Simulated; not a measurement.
# Ag4Sc, a composed functional: a self-consistent calculation at fixed positions

Program: an electronic-structure code (development build), plane waves with its own PAW datasets. The cell matches entry 2105374 of the Crystallography Open Database, at 1.049 times its volume per atom.

## Input

Lengths are in Å, energies in eV and positions fractional. Keys for the starting density, mixing and convergence are left out.

```yaml
crystal:
  lattice:
    - [0.0, 0.0, 4.133672]
    - [3.339571, -3.339571, 2.066836]
    - [3.339571, 3.339571, -2.066836]
  atoms:
    - { symbol: Ag, position: [0.4, 0.8, 0.6] }
    - { symbol: Ag, position: [0.2, 0.4, 0.8] }
    - { symbol: Ag, position: [0.6, 0.2, 0.4] }
    - { symbol: Ag, position: [0.8, 0.6, 0.2] }
    - { symbol: Sc, position: [0.0, 0.0, 0.0] }
kpoints:
  mp_grid: { grid: [3, 2, 2], shift: [0, 0, 0] }
magnetization:
  spin_polarized: false
scf:
  occupations: { method: fermi_dirac }
hamiltonian:
  pseudopotentials: { kind: paw }
  xc: { preset: r2scan0, exx: 0.295 }
basis:
  ecutwfc: 500
```

## Result

The hybrid ran on the mesh above. Its free energy and density were then corrected to a 5×4×4 mesh, by adding the change that an r2SCAN run showed between the two meshes.

- Free energy: -32553.6874 eV per cell, -6510.7375 eV per atom (its zero depends on the PAW datasets)
- Valence electrons: 87
- k-points at the start of the run: 8
- Spin: not polarised

Electrons near each atom are the smooth valence density's integral over a sphere (radii in Å: Ag 1.40, Sc 1.40). The spheres may overlap, only waves up to 11 Å⁻¹ are summed, and the values aren't ionic charges.

| Atom | Electrons |
|---|---|
| Ag 1 | 18.15 |
| Ag 2 | 18.15 |
| Ag 3 | 18.15 |
| Ag 4 | 18.15 |
| Sc 5 | 9.31 |

Long-wave Fourier components of the smooth valence density, as its integral over the cell times exp(-iG·r), in electrons:

| h k l | d, Å | Re | Im |
|---|---|---|---|
| 0 0 1 | 4.723 | -7.60 | 0.00 |
| 0 1 0 | 4.723 | -7.60 | 0.00 |
| 1 0 0 | 3.515 | -7.09 | 0.00 |
| 1 0 -1 | 3.515 | -7.09 | 0.00 |
| 1 1 0 | 3.515 | -7.09 | 0.00 |
| 1 1 -1 | 3.515 | -7.10 | 0.00 |
| 0 1 1 | 3.340 | -6.95 | 0.00 |
| 0 1 -1 | 3.340 | -6.96 | 0.00 |
| 1 0 1 | 2.421 | 47.0 | 0.00 |
| 1 0 -2 | 2.421 | -5.39 | 0.00 |
| 1 1 1 | 2.421 | -5.40 | 0.00 |
| 1 1 -2 | 2.421 | 47.0 | 0.00 |
| 1 2 0 | 2.421 | 47.0 | 0.00 |
| 1 2 -1 | 2.421 | -5.40 | 0.00 |

This state isn't known to be the ground state.
